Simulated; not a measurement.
# Ba2Y2Ag2Te6, a composed functional: a self-consistent calculation at fixed positions

Program: an electronic-structure code (development build), plane waves with its own PAW datasets. The cell is strained, with displaced atoms. It was generated, and needn't be a real material.

## Input

Lengths are in Å, energies in eV and positions fractional. Keys for the starting density, mixing and convergence are left out.

```yaml
crystal:
  lattice:
    - [4.540856, -0.004463, 0.020765]
    - [2.277833, -7.270285, 0.231875]
    - [-0.052575, 0.338024, -11.392522]
  atoms:
    - { symbol: Ba, position: [0.74546, 0.493041, 0.750585] }
    - { symbol: Ba, position: [0.233084, 0.505804, 0.240978] }
    - { symbol: "Y", position: [0.978794, 0.003287, 0.997972] }
    - { symbol: "Y", position: [0.974856, 0.010881, 0.502045] }
    - { symbol: Ag, position: [0.479962, 0.052484, 0.753881] }
    - { symbol: Ag, position: [0.542013, 0.938198, 0.249828] }
    - { symbol: Te, position: [0.342706, 0.287015, 0.947087] }
    - { symbol: Te, position: [0.62041, 0.726223, 0.448996] }
    - { symbol: Te, position: [0.658745, 0.718713, 0.055351] }
    - { symbol: Te, position: [0.352049, 0.287999, 0.549129] }
    - { symbol: Te, position: [0.09838, 0.829661, 0.760299] }
    - { symbol: Te, position: [0.90972, 0.162265, 0.243794] }
kpoints:
  mp_grid: { grid: [4, 3, 2], shift: [0.0, 0.5, 0.5] }
magnetization:
  spin_polarized: false
scf:
  occupations: { method: fermi_dirac }
  lower_state_search: "off"
hamiltonian:
  pseudopotentials: { kind: paw }
  xc: { exchange: { rpw86: 0.27, slater: 0.73 }, correlation: vwn5 }
basis:
  ecutwfc: 420
```

## Result

- Free energy: -75760.0599 eV per cell, -6313.3383 eV per atom (its zero depends on the PAW datasets)
- Energy extrapolated to zero smearing: -75760.0587 eV per cell
- Valence electrons: 176
- k-points at the start of the run: 12
- Spin: not polarised

Electrons near each atom are the smooth valence density's integral over a sphere (radii in Å: Ba 1.40, Y 1.40, Ag 1.40, Te 1.40). The spheres may overlap, only waves up to 11 Å⁻¹ are summed, and the values aren't ionic charges.

| Atom | Electrons |
|---|---|
| Ba 1 | 7.36 |
| Ba 2 | 7.35 |
| Y 3 | 8.82 |
| Y 4 | 8.76 |
| Ag 5 | 18.10 |
| Ag 6 | 18.15 |
| Te 7 | 14.24 |
| Te 8 | 14.22 |
| Te 9 | 14.26 |
| Te 10 | 14.22 |
| Te 11 | 14.30 |
| Te 12 | 14.29 |

Long-wave Fourier components of the smooth valence density, as its integral over the cell times exp(-iG·r), in electrons:

| h k l | d, Å | Re | Im |
|---|---|---|---|
| 0 0 1 | 11.377 | 2.37 | -0.15 |
| 0 1 0 | 7.258 | 38.3 | 0.82 |
| 0 1 -1 | 6.293 | -5.89 | 1.02 |
| 0 1 1 | 5.959 | 6.28 | -0.05 |
| 0 0 2 | 5.688 | -14.4 | 0.67 |
| 0 1 -2 | 4.614 | -22.1 | -3.89 |
| 0 1 2 | 4.352 | -24.1 | 0.08 |
| 1 1 0 | 4.336 | -26.0 | 2.47 |
| 1 0 0 | 4.332 | -24.8 | 2.39 |
| 1 1 -1 | 4.088 | 14.8 | 0.39 |
| 1 0 1 | 4.061 | 23.9 | -0.01 |
| 1 0 -1 | 4.036 | -17.0 | 1.32 |
| 1 1 1 | 4.016 | -17.5 | 2.73 |
| 0 0 3 | 3.792 | -6.92 | 0.11 |

This state isn't known to be the ground state.
